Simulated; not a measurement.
# NiSrLi2S4, LDA with spin-orbit coupling: a self-consistent calculation at fixed positions

Program: an electronic-structure code (development build), plane waves with its own PAW datasets. The cell is a known structure type with other elements put in, at an estimated volume. It was generated, and needn't be a real material.

## Input

Lengths are in Å, energies in eV and positions fractional. Keys for the starting density, mixing and convergence are left out.

```yaml
crystal:
  lattice:
    - [-3.195419, 3.195419, 3.799568]
    - [3.195419, -3.195419, 3.799568]
    - [3.195419, 3.195419, -3.799568]
  atoms:
    - { symbol: Ni, position: [0.0, 0.0, 0.0], spin: 2, spin_axis: [-0.54122, 0.54122, 0.64355] }
    - { symbol: Sr, position: [0.5, 0.5, 0.0] }
    - { symbol: Li, position: [0.25, 0.75, 0.5] }
    - { symbol: Li, position: [0.75, 0.25, 0.5] }
    - { symbol: S, position: [0.03526, 0.03526, 0.4132] }
    - { symbol: S, position: [0.96474, 0.37794, 0.0] }
    - { symbol: S, position: [0.62206, 0.62206, 0.5868] }
    - { symbol: S, position: [0.37794, 0.96474, 0.0] }
kpoints:
  mp_grid: { grid: [4, 4, 4], shift: [0.5, 0.5, 0.5] }
magnetization:
  noncollinear: true
  spin_orbit: true
scf:
  occupations: { method: fermi_dirac }
hamiltonian:
  pseudopotentials: { kind: paw_fr }
  xc: lda
basis:
  ecutwfc: 420
```

## Result

- Free energy: -13107.2536 eV per cell, -1638.4067 eV per atom (its zero depends on the PAW datasets)
- Energy extrapolated to zero smearing: -13107.1487 eV per cell
- Valence electrons: 58
- k-points at the start of the run: 32
- Spin: spinor wavefunctions
- Total spin moment of the cell: about (-1.5, 1.5, 0.3) μB

Electrons near each atom are the smooth valence density's integral over a sphere (radii in Å: Ni 1.38, Sr 1.40, Li 1.40, S 1.32). The spheres may overlap, only waves up to 11 Å⁻¹ are summed, and the values aren't ionic charges. The spin moments are the program's own, under a smooth weight round each atom that overlaps its neighbours', so an atom can show some of a neighbour's spin and they needn't add up to the total.

| Atom | Electrons | Spin moment (x, y, z), μB |
|---|---|---|
| Ni 1 | 17.63 | -0.71, 0.71, 0.16 |
| Sr 2 | 8.06 | -0.01, 0.01, 0.00 |
| Li 3 | 3.06 | -0.02, 0.02, 0.01 |
| Li 4 | 3.06 | -0.02, 0.02, 0.01 |
| S 5 | 5.26 | -0.13, 0.13, 0.03 |
| S 6 | 5.26 | -0.13, 0.13, 0.03 |
| S 7 | 5.26 | -0.13, 0.13, 0.03 |
| S 8 | 5.26 | -0.13, 0.13, 0.03 |

Long-wave Fourier components of the smooth valence density, as its integral over the cell times exp(-iG·r), in electrons:

| h k l | d, Å | Re | Im |
|---|---|---|---|
| 0 1 0 | 4.891 | 11.1 | 0.00 |
| 0 1 -1 | 4.891 | 11.1 | 0.00 |
| 1 0 0 | 4.891 | 11.1 | 0.00 |
| 1 0 -1 | 4.891 | 11.1 | 0.00 |
| 0 0 1 | 4.519 | 19.0 | 0.00 |
| 1 -1 0 | 4.519 | 19.0 | 0.00 |
| 1 1 -1 | 3.800 | 8.46 | 0.00 |
| 1 -1 1 | 3.195 | 12.7 | 0.00 |
| 1 -1 -1 | 3.195 | 12.7 | 0.00 |
| 0 2 -1 | 2.908 | 21.0 | 7.70 |
| 1 1 0 | 2.908 | 21.0 | -7.70 |
| 1 1 -2 | 2.908 | 21.0 | -7.70 |
| 2 0 -1 | 2.908 | 21.0 | 7.70 |
| 1 0 1 | 2.675 | 7.80 | -3.71 |

This state isn't known to be the ground state.
